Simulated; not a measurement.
# Ti6Hg2, PBE: a self-consistent calculation at fixed positions

Program: an electronic-structure code (development build), plane waves with its own PAW datasets. The cell matches entry 1523041 of the Crystallography Open Database, at 1.025 times its volume per atom.

## Input

Lengths are in Å, energies in eV and positions fractional. Keys for the starting density, mixing and convergence are left out.

```yaml
crystal:
  lattice:
    - [5.2302073, 0.0, 0.0]
    - [0.0, 5.2302073, 0.0]
    - [0.0, 0.0, 5.2302073]
  atoms:
    - { symbol: Ti, position: [0.25, 0.0, 0.5] }
    - { symbol: Ti, position: [0.5, 0.75, 0.0] }
    - { symbol: Ti, position: [0.75, 0.0, 0.5] }
    - { symbol: Ti, position: [0.5, 0.25, 0.0] }
    - { symbol: Ti, position: [0.0, 0.5, 0.75] }
    - { symbol: Ti, position: [0.0, 0.5, 0.25] }
    - { symbol: Hg, position: [0.0, 0.0, 0.0] }
    - { symbol: Hg, position: [0.5, 0.5, 0.5] }
kpoints:
  mp_grid: { grid: [4, 4, 4], shift: [0.0, 0.0, 0.0] }
magnetization:
  spin_polarized: false
scf:
  occupations: { method: fermi_dirac }
hamiltonian:
  pseudopotentials: { kind: paw }
  xc: pbe
basis:
  ecutwfc: 420
```

## Result

- Free energy: -42625.9576 eV per cell, -5328.2447 eV per atom (its zero depends on the PAW datasets)
- Energy extrapolated to zero smearing: -42625.8217 eV per cell
- Valence electrons: 112
- k-points at the start of the run: 10
- Spin: not polarised

Electrons near each atom are the smooth valence density's integral over a sphere (radii in Å: Ti 1.40, Hg 1.40). The spheres may overlap, only waves up to 11 Å⁻¹ are summed, and the values aren't ionic charges.

| Atom | Electrons |
|---|---|
| Ti 1 | 10.88 |
| Ti 2 | 10.88 |
| Ti 3 | 10.88 |
| Ti 4 | 10.88 |
| Ti 5 | 10.88 |
| Ti 6 | 10.88 |
| Hg 7 | 18.89 |
| Hg 8 | 18.89 |

Long-wave Fourier components of the smooth valence density, as its integral over the cell times exp(-iG·r), in electrons:

| h k l | d, Å | Re | Im |
|---|---|---|---|
| 0 1 1 | 3.698 | 12.0 | 0.00 |
| 0 1 -1 | 3.698 | 12.0 | 0.00 |
| 1 0 1 | 3.698 | 12.0 | 0.00 |
| 1 0 -1 | 3.698 | 12.0 | 0.00 |
| 1 1 0 | 3.698 | 12.0 | 0.00 |
| 1 -1 0 | 3.698 | 12.0 | 0.00 |
| 0 0 2 | 2.615 | 35.1 | 0.00 |
| 0 2 0 | 2.615 | 35.1 | 0.00 |
| 2 0 0 | 2.615 | 35.1 | 0.00 |
| 0 1 2 | 2.339 | 23.0 | 0.00 |
| 0 1 -2 | 2.339 | 23.0 | 0.00 |
| 0 2 1 | 2.339 | -23.0 | 0.00 |
| 0 2 -1 | 2.339 | -23.0 | 0.00 |
| 1 0 2 | 2.339 | -23.0 | 0.00 |

This state isn't known to be the ground state.
